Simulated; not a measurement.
# NiN2Zr2, HSE06: a self-consistent calculation at fixed positions

Program: an electronic-structure code (development build), plane waves with its own PAW datasets. The cell is a known structure type with other elements put in, then strained and with its atoms displaced. It was generated, and needn't be a real material.

## Input

Lengths are in Å, energies in eV and positions fractional. Keys for the starting density, mixing and convergence are left out.

```yaml
crystal:
  lattice:
    - [3.333983, 3.53304, 0.044876]
    - [3.387476, -3.586532, 0.020079]
    - [-0.032478, -0.012398, -3.599255]
  atoms:
    - { symbol: Ni, position: [0.996918, 0.984231, 0.021427], spin: 2.0 }
    - { symbol: "N", position: [0.246134, 0.74343, 0.980472] }
    - { symbol: "N", position: [0.751857, 0.239168, 0.006764] }
    - { symbol: Zr, position: [0.257063, 0.252822, 0.487806] }
    - { symbol: Zr, position: [0.763295, 0.742174, 0.485714] }
kpoints:
  mp_grid: { grid: [2, 2, 3], shift: [0, 0, 0] }
magnetization:
  spin_polarized: true
scf:
  occupations: { method: fermi_dirac }
hamiltonian:
  pseudopotentials: { kind: paw }
  xc: hse06
basis:
  ecutwfc: 420
```

## Result

The hybrid ran on the mesh above. Its free energy and density were then corrected to a 4×4×5 mesh, by adding the change that a PBE run showed between the two meshes.

- Free energy: -14973.3327 eV per cell, -2994.6665 eV per atom (its zero depends on the PAW datasets)
- Valence electrons: 52
- k-points at the start of the run: 8
- Spin: collinear
- Total spin moment of the cell: about -0.1 μB

Electrons near each atom are the smooth valence density's integral over a sphere (radii in Å: Ni 1.38, N 1.02, Zr 1.40). The spheres may overlap, only waves up to 11 Å⁻¹ are summed, and the values aren't ionic charges. The spin moments are the program's own, from other spheres that don't overlap.

| Atom | Electrons | Spin moment, μB |
|---|---|---|
| Ni 1 | 19.23 | 0.11 |
| N 2 | 4.63 | 0.17 |
| N 3 | 4.60 | 0.19 |
| Zr 4 | 9.73 | -0.18 |
| Zr 5 | 9.80 | -0.11 |

Long-wave Fourier components of the smooth valence density, as its integral over the cell times exp(-iG·r), in electrons:

| h k l | d, Å | Re | Im |
|---|---|---|---|
| 0 1 0 | 4.925 | 15.6 | 1.60 |
| 1 0 0 | 4.849 | 16.6 | 0.29 |
| 0 0 1 | 3.599 | 8.45 | -2.85 |
| 1 -1 0 | 3.559 | 20.7 | -1.90 |
| 1 1 0 | 3.360 | 8.55 | 2.81 |
| 0 1 -1 | 2.918 | 13.9 | 3.15 |
| 1 0 -1 | 2.916 | 12.4 | 2.18 |
| 0 1 1 | 2.894 | 13.3 | -0.51 |
| 1 0 1 | 2.865 | 13.6 | -1.52 |
| 1 -1 -1 | 2.540 | -2.47 | 2.76 |
| 1 -1 1 | 2.522 | -2.78 | -2.67 |
| 1 1 -1 | 2.479 | 26.2 | 2.00 |
| 0 2 0 | 2.462 | -2.39 | 1.55 |
| 1 1 1 | 2.433 | 26.1 | 0.64 |

This state isn't known to be the ground state.
